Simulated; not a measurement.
# Li2U2N4, PBE: a self-consistent calculation at fixed positions

Program: an electronic-structure code (development build), plane waves with its own PAW datasets. The cell matches entry 1532606 of the Crystallography Open Database, at 1.032 times its volume per atom.

## Input

Lengths are in Å, energies in eV and positions fractional. Keys for the starting density, mixing and convergence are left out.

```yaml
crystal:
  lattice:
    - [0.0, 4.436674, 0.0]
    - [4.436674, 0.0, 0.0]
    - [2.218337, 2.218337, -5.579616]
  atoms:
    - { symbol: Li, position: [0.625, 0.375, 0.25] }
    - { symbol: Li, position: [0.375, 0.625, 0.75] }
    - { symbol: U, position: [0.875, 0.125, 0.75] }
    - { symbol: U, position: [0.125, 0.875, 0.25] }
    - { symbol: "N", position: [0.33425, 0.08425, 0.8315] }
    - { symbol: "N", position: [0.08425, 0.33425, 0.3315] }
    - { symbol: "N", position: [0.66575, 0.91575, 0.1685] }
    - { symbol: "N", position: [0.91575, 0.66575, 0.6685] }
kpoints:
  mp_grid: { grid: [5, 5, 3], shift: [0.0, 0.0, 0.0] }
magnetization:
  spin_polarized: false
scf:
  occupations: { method: fermi_dirac }
  lower_state_search: "off"
hamiltonian:
  pseudopotentials: { kind: paw }
  xc: pbe
basis:
  ecutwfc: 420
```

## Result

- Free energy: -30135.8967 eV per cell, -3766.9871 eV per atom (its zero depends on the PAW datasets)
- Energy extrapolated to zero smearing: -30135.7068 eV per cell
- Valence electrons: 54
- k-points at the start of the run: 24
- Spin: not polarised

Electrons near each atom are the smooth valence density's integral over a sphere (radii in Å: Li 1.40, U 1.40, N 1.02). The spheres may overlap, only waves up to 11 Å⁻¹ are summed, and the values aren't ionic charges.

| Atom | Electrons |
|---|---|
| Li 1 | 2.89 |
| Li 2 | 2.89 |
| U 3 | 11.15 |
| U 4 | 11.15 |
| N 5 | 4.89 |
| N 6 | 4.89 |
| N 7 | 4.89 |
| N 8 | 4.89 |

Long-wave Fourier components of the smooth valence density, as the integral over the cell of the density times exp(-iG·r), in electrons:

| h k l | d, Å | Re | Im |
|---|---|---|---|
| 0 1 0 | 4.123 | 11.6 | 0.00 |
| 0 1 1 | 4.123 | 11.6 | 0.00 |
| 1 0 0 | 4.123 | 11.6 | 0.00 |
| 1 0 1 | 4.123 | -11.6 | 0.00 |
| 0 1 2 | 2.850 | 2.17 | 0.00 |
| 0 1 -1 | 2.850 | 2.17 | 0.00 |
| 1 0 2 | 2.850 | 2.17 | 0.00 |
| 1 0 -1 | 2.850 | -2.17 | 0.00 |
| 0 0 2 | 2.790 | -20.0 | 0.00 |
| 1 1 0 | 2.735 | 1.58 | 0.00 |
| 1 1 2 | 2.735 | -1.58 | 0.00 |
| 1 -1 1 | 2.735 | -1.58 | 0.00 |
| 1 -1 -1 | 2.735 | 1.58 | 0.00 |
| 0 2 1 | 2.218 | 18.6 | 0.00 |

This state isn't known to be the ground state.
